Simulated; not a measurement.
# ScNi5, r2SCAN: a self-consistent calculation at fixed positions

Program: an electronic-structure code (development build), plane waves with its own PAW datasets. The cell is strained, with displaced atoms. It was generated, and needn't be a real material.

## Input

Lengths are in Å, energies in eV and positions fractional. Keys for the starting density, mixing and convergence are left out.

```yaml
crystal:
  lattice:
    - [2.337257, 4.105382, -0.025017]
    - [-2.396076, 4.139341, 0.019107]
    - [-0.035001, -0.002707, 3.761517]
  atoms:
    - { symbol: Sc, position: [0.061247, 0.97163, 0.049981] }
    - { symbol: Ni, position: [0.502399, 0.504197, 0.520637] }
    - { symbol: Ni, position: [0.46896, 0.030857, 0.535396] }
    - { symbol: Ni, position: [0.957044, 0.511254, 0.482651] }
    - { symbol: Ni, position: [0.394452, 0.302146, 0.936396] }
    - { symbol: Ni, position: [0.643764, 0.598531, 0.969274] }
kpoints:
  mp_grid: { grid: [5, 4, 5], shift: [0.0, 0.5, 0.0] }
magnetization:
  spin_polarized: false
scf:
  occupations: { method: fermi_dirac, width: 0.0603 }
  lower_state_search: "off"
hamiltonian:
  pseudopotentials: { kind: paw }
  xc: r2scan
basis:
  ecutwfc: 500
```

## Result

- Free energy: -31365.3879 eV per cell, -5227.5647 eV per atom (its zero depends on the PAW datasets)
- Energy extrapolated to zero smearing: -31365.3406 eV per cell
- Valence electrons: 101
- k-points at the start of the run: 50
- Spin: not polarised

Electrons near each atom are the smooth valence density's integral over a sphere (radii in Å: Sc 1.40, Ni 1.38). The spheres may overlap, only waves up to 11 Å⁻¹ are summed, and the values aren't ionic charges.

| Atom | Electrons |
|---|---|
| Sc 1 | 9.58 |
| Ni 2 | 18.91 |
| Ni 3 | 18.47 |
| Ni 4 | 18.11 |
| Ni 5 | 18.79 |
| Ni 6 | 18.65 |

Long-wave Fourier components of the smooth valence density, as the integral over the cell of the density times exp(-iG·r), in electrons:

| h k l | d, Å | Re | Im |
|---|---|---|---|
| 0 1 0 | 4.130 | -25.4 | -5.71 |
| 1 1 0 | 4.122 | -11.7 | -6.20 |
| 1 0 0 | 4.079 | -30.0 | 0.98 |
| 0 0 1 | 3.761 | -8.71 | 9.98 |
| 0 1 1 | 2.802 | 8.94 | -4.73 |
| 1 0 -1 | 2.789 | -0.78 | 12.6 |
| 1 1 -1 | 2.781 | 17.6 | 3.69 |
| 1 1 1 | 2.776 | 11.8 | -2.59 |
| 0 1 -1 | 2.760 | 0.23 | 1.14 |
| 1 0 1 | 2.742 | 2.00 | -13.7 |
| 1 2 0 | 2.391 | 11.6 | 14.7 |
| 1 -1 0 | 2.366 | 15.1 | -20.8 |
| 2 1 0 | 2.362 | 12.1 | -3.79 |
| 0 2 0 | 2.065 | 30.2 | -8.30 |

This state isn't known to be the ground state. Spin polarisation was switched off, and a magnetic state may lie much lower.
